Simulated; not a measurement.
# Ba2Bi2O6N, a composed functional: a self-consistent calculation at fixed positions

Program: an electronic-structure code (development build), plane waves with its own PAW datasets. The cell is a crystal's, with a point defect. It was generated, and needn't be a real material.

## Input

Lengths are in Å, energies in eV and positions fractional. Keys for the starting density, mixing and convergence are left out.

```yaml
crystal:
  lattice:
    - [3.187858, 1.874512, 5.140436]
    - [-3.112007, 1.741899, 5.140876]
    - [-0.076921, -3.578301, 5.127095]
  atoms:
    - { symbol: Ba, position: [0.231617, 0.259517, 0.250046] }
    - { symbol: Ba, position: [0.743047, 0.767989, 0.7365] }
    - { symbol: Bi, position: [0.978843, 0.999579, 0.03723] }
    - { symbol: Bi, position: [0.523491, 0.465887, 0.520207] }
    - { symbol: O, position: [0.778178, 0.687903, 0.281744] }
    - { symbol: O, position: [0.259388, 0.778434, 0.730821] }
    - { symbol: O, position: [0.701286, 0.24299, 0.801515] }
    - { symbol: O, position: [0.234077, 0.298034, 0.700099] }
    - { symbol: O, position: [0.730975, 0.220863, 0.26376] }
    - { symbol: O, position: [0.277083, 0.757703, 0.203067] }
    - { symbol: "N", position: [0.782156, 0.391749, 0.194644] }
kpoints:
  mp_grid: { grid: [4, 4, 4], shift: [0.0, 0.0, 0.0] }
magnetization:
  spin_polarized: false
scf:
  occupations: { method: tetrahedron }
  lower_state_search: "off"
hamiltonian:
  pseudopotentials: { kind: paw }
  xc: { exchange: r2scan, correlation: pbe }
total_charge: 2
basis:
  ecutwfc: 500
```

## Result

- Free energy: -40556.3002 eV per cell, -3686.9364 eV per atom (its zero depends on the PAW datasets)
- Valence electrons: 89
- k-points at the start of the run: 36
- Spin: not polarised

Electrons near each atom are the smooth valence density's integral over a sphere (radii in Å: Ba 1.40, Bi 1.40, O 0.95, N 1.02). The spheres may overlap, only waves up to 11 Å⁻¹ are summed, and the values aren't ionic charges.

| Atom | Electrons |
|---|---|
| Ba 1 | 7.27 |
| Ba 2 | 7.26 |
| Bi 3 | 12.73 |
| Bi 4 | 13.01 |
| O 5 | 5.62 |
| O 6 | 5.50 |
| O 7 | 5.65 |
| O 8 | 5.55 |
| O 9 | 6.55 |
| O 10 | 5.56 |
| N 11 | 6.29 |

Long-wave Fourier components of the smooth valence density, as its integral over the cell times exp(-iG·r), in electrons:

| h k l | d, Å | Re | Im |
|---|---|---|---|
| 1 0 0 | 5.215 | -0.68 | 6.73 |
| 1 1 1 | 5.136 | -0.59 | -3.05 |
| 0 0 1 | 5.074 | 0.17 | -5.09 |
| 0 1 0 | 5.047 | -4.05 | -4.75 |
| 0 1 1 | 4.492 | 16.4 | 1.88 |
| 1 1 0 | 4.423 | 21.0 | -0.57 |
| 1 0 1 | 4.381 | 22.8 | -4.56 |
| 1 0 -1 | 3.176 | 10.2 | 6.38 |
| 2 1 1 | 3.166 | 16.0 | -3.99 |
| 1 -1 0 | 3.148 | 10.3 | -4.41 |
| 1 2 1 | 3.127 | 15.8 | 2.56 |
| 1 1 2 | 3.125 | 10.7 | -2.11 |
| 0 1 -1 | 3.062 | 15.6 | 0.21 |
| 1 -1 -1 | 2.724 | -1.59 | 1.03 |

This state isn't known to be the ground state.
